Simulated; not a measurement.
# Cd2Br4, PBE: a self-consistent calculation at fixed positions

Program: an electronic-structure code (development build), plane waves with its own PAW datasets. The cell is strained, with displaced atoms. It was generated, and needn't be a real material.

## Input

Lengths are in Å, energies in eV and positions fractional. Keys for the starting density, mixing and convergence are left out.

```yaml
crystal:
  lattice:
    - [5.839488, 3.30198, 0.089762]
    - [-2.003495, 3.400705, -0.016804]
    - [2.030445, 1.11856, 6.406221]
  atoms:
    - { symbol: Cd, position: [0.995407, 0.011538, 0.99023] }
    - { symbol: Cd, position: [0.529881, 0.495276, 0.997518] }
    - { symbol: Br, position: [0.255626, 0.518246, 0.73347] }
    - { symbol: Br, position: [0.732359, 0.015194, 0.761677] }
    - { symbol: Br, position: [0.24035, 0.00471, 0.268846] }
    - { symbol: Br, position: [0.743199, 0.508384, 0.265059] }
kpoints:
  mp_grid: { grid: [3, 5, 3], shift: [0.0, 0.0, 0.5] }
magnetization:
  spin_polarized: true
scf:
  occupations: { method: fermi_dirac }
hamiltonian:
  pseudopotentials: { kind: paw }
  xc: pbe
basis:
  ecutwfc: 420
```

## Result

- Free energy: -27646.4328 eV per cell, -4607.7388 eV per atom (its zero depends on the PAW datasets)
- Energy extrapolated to zero smearing: -27646.4328 eV per cell
- Valence electrons: 68
- k-points at the start of the run: 23
- Spin: collinear, with every site's spin moment under 0.01 μB

Electrons near each atom are the smooth valence density's integral over a sphere (radii in Å: Cd 1.40, Br 1.40). The spheres may overlap, only waves up to 11 Å⁻¹ are summed, and the values aren't ionic charges.

| Atom | Electrons |
|---|---|
| Cd 1 | 18.56 |
| Cd 2 | 18.65 |
| Br 3 | 6.05 |
| Br 4 | 6.14 |
| Br 5 | 6.03 |
| Br 6 | 6.07 |

Long-wave Fourier components of the smooth valence density, as its integral over the cell times exp(-iG·r), in electrons:

| h k l | d, Å | Re | Im |
|---|---|---|---|
| 0 0 1 | 6.375 | 34.4 | 1.32 |
| 1 0 0 | 6.277 | -0.42 | 3.71 |
| 1 0 1 | 5.559 | 0.19 | 4.77 |
| 0 1 0 | 3.946 | -0.02 | -1.41 |
| 1 0 -1 | 3.846 | 0.21 | 4.11 |
| 0 1 -1 | 3.368 | 0.38 | -2.19 |
| 1 -1 0 | 3.362 | 27.9 | -1.70 |
| 1 0 2 | 3.360 | -0.60 | 4.38 |
| 0 1 1 | 3.343 | 0.54 | -0.87 |
| 1 1 0 | 3.320 | 28.8 | -2.90 |
| 2 0 1 | 3.317 | 28.1 | -3.28 |
| 1 -1 1 | 3.248 | 14.7 | -1.50 |
| 1 1 1 | 3.189 | 15.1 | -0.79 |
| 0 0 2 | 3.187 | 15.3 | 3.32 |

This state isn't known to be the ground state.
